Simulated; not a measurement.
# Cr2O4, r2SCAN: a self-consistent calculation at fixed positions

Program: an electronic-structure code (development build), plane waves with its own PAW datasets. The cell is a known structure type with other elements put in, at an estimated volume. It was generated, and needn't be a real material.

## Input

Lengths are in Å, energies in eV and positions fractional. Keys for the starting density, mixing and convergence are left out.

```yaml
crystal:
  lattice:
    - [4.45049751, 0.0, 0.0]
    - [0.0, 4.45049751, 0.0]
    - [0.0, 0.0, 2.925542]
  atoms:
    - { symbol: Cr, position: [0.0, 0.0, 0.0], spin: 2.0 }
    - { symbol: Cr, position: [0.5, 0.5, 0.5], spin: -2.0 }
    - { symbol: O, position: [0.304, 0.304, 0.0] }
    - { symbol: O, position: [0.696, 0.696, 0.0] }
    - { symbol: O, position: [0.804, 0.196, 0.5] }
    - { symbol: O, position: [0.196, 0.804, 0.5] }
kpoints:
  mp_grid: { grid: [4, 4, 6], shift: [0.5, 0.5, 0.0] }
magnetization:
  spin_polarized: true
scf:
  occupations: { method: fermi_dirac }
hamiltonian:
  pseudopotentials: { kind: paw }
  xc: r2scan
basis:
  ecutwfc: 500
```

## Result

- Free energy: -9042.4601 eV per cell, -1507.0767 eV per atom (its zero depends on the PAW datasets)
- Energy extrapolated to zero smearing: -9042.4398 eV per cell
- Valence electrons: 52
- k-points at the start of the run: 24
- Spin: collinear
- Total spin moment of the cell: about -4.0 μB

Electrons near each atom are the smooth valence density's integral over a sphere (radii in Å: Cr 1.40, O 0.95). The spheres may overlap, only waves up to 11 Å⁻¹ are summed, and the values aren't ionic charges. The spin moments are the program's own, from other spheres that don't overlap.

| Atom | Electrons | Spin moment, μB |
|---|---|---|
| Cr 1 | 14.55 | -1.88 |
| Cr 2 | 14.55 | -1.88 |
| O 3 | 5.76 | 0.13 |
| O 4 | 5.76 | 0.13 |
| O 5 | 5.76 | 0.13 |
| O 6 | 5.76 | 0.13 |

Long-wave Fourier components of the smooth valence density, as its integral over the cell times exp(-iG·r), in electrons:

| h k l | d, Å | Re | Im |
|---|---|---|---|
| 1 1 0 | 3.147 | 20.9 | 0.00 |
| 1 -1 0 | 3.147 | 20.9 | 0.00 |
| 0 1 1 | 2.445 | 10.7 | 0.00 |
| 0 1 -1 | 2.445 | 10.7 | 0.00 |
| 1 0 1 | 2.445 | 10.7 | 0.00 |
| 1 0 -1 | 2.445 | 10.7 | 0.00 |
| 0 2 0 | 2.225 | 3.91 | 0.00 |
| 2 0 0 | 2.225 | 3.91 | 0.00 |
| 1 1 1 | 2.143 | -11.8 | 0.00 |
| 1 1 -1 | 2.143 | -11.8 | 0.00 |
| 1 -1 1 | 2.143 | 11.8 | 0.00 |
| 1 -1 -1 | 2.143 | 11.8 | 0.00 |
| 1 2 0 | 1.990 | 7.18 | 0.00 |
| 1 -2 0 | 1.990 | -7.18 | 0.00 |

This state isn't known to be the ground state.
